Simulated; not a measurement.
# Sb2K2Mn2, PBE: a self-consistent calculation at fixed positions

Program: an electronic-structure code (development build), plane waves with its own PAW datasets. The cell is a known structure type with other elements put in, at an estimated volume. It was generated, and needn't be a real material.

## Input

Lengths are in Å, energies in eV and positions fractional. Keys for the starting density, mixing and convergence are left out.

```yaml
crystal:
  lattice:
    - [4.567723, 0.0, 0.0]
    - [0.0, 4.567723, 0.0]
    - [0.0, 0.0, 8.168994]
  atoms:
    - { symbol: Sb, position: [0.0, 0.5, 0.178] }
    - { symbol: Sb, position: [0.5, 0.0, 0.822] }
    - { symbol: K, position: [0.0, 0.5, 0.646] }
    - { symbol: K, position: [0.5, 0.0, 0.354] }
    - { symbol: Mn, position: [0.0, 0.0, 0.0] }
    - { symbol: Mn, position: [0.5, 0.5, 0.0] }
kpoints:
  mp_grid: { grid: [4, 4, 3], shift: [0.5, 0.5, 0.0] }
magnetization:
  spin_polarized: false
scf:
  occupations: { method: fermi_dirac, width: 0.0661 }
  lower_state_search: "off"
hamiltonian:
  pseudopotentials: { kind: paw }
  xc: pbe
basis:
  ecutwfc: 420
```

## Result

- Free energy: -23840.8973 eV per cell, -3973.4829 eV per atom (its zero depends on the PAW datasets)
- Energy extrapolated to zero smearing: -23840.8069 eV per cell
- Valence electrons: 78
- k-points at the start of the run: 6
- Spin: not polarised

Electrons near each atom are the smooth valence density's integral over a sphere (radii in Å: Sb 1.40, K 1.40, Mn 1.40). The spheres may overlap, only waves up to 11 Å⁻¹ are summed, and the values aren't ionic charges.

| Atom | Electrons |
|---|---|
| Sb 1 | 13.21 |
| Sb 2 | 13.21 |
| K 3 | 7.85 |
| K 4 | 7.85 |
| Mn 5 | 14.24 |
| Mn 6 | 14.24 |

Long-wave Fourier components of the smooth valence density, as its integral over the cell times exp(-iG·r), in electrons:

| h k l | d, Å | Re | Im |
|---|---|---|---|
| 0 0 1 | 8.169 | 30.8 | 0.00 |
| 0 0 2 | 4.085 | 7.06 | 0.00 |
| 0 1 1 | 3.987 | 0.00 | 9.73 |
| 0 1 -1 | 3.987 | 0.00 | -9.73 |
| 1 0 1 | 3.987 | 0.00 | -9.73 |
| 1 0 -1 | 3.987 | 0.00 | 9.73 |
| 1 1 0 | 3.230 | -7.96 | 0.00 |
| 1 -1 0 | 3.230 | -7.96 | 0.00 |
| 0 1 2 | 3.045 | 0.00 | 23.9 |
| 0 1 -2 | 3.045 | 0.00 | -23.9 |
| 1 0 2 | 3.045 | 0.00 | -23.9 |
| 1 0 -2 | 3.045 | 0.00 | 23.9 |
| 1 1 1 | 3.004 | 19.3 | 0.00 |
| 1 1 -1 | 3.004 | 19.3 | 0.00 |

This state isn't known to be the ground state.
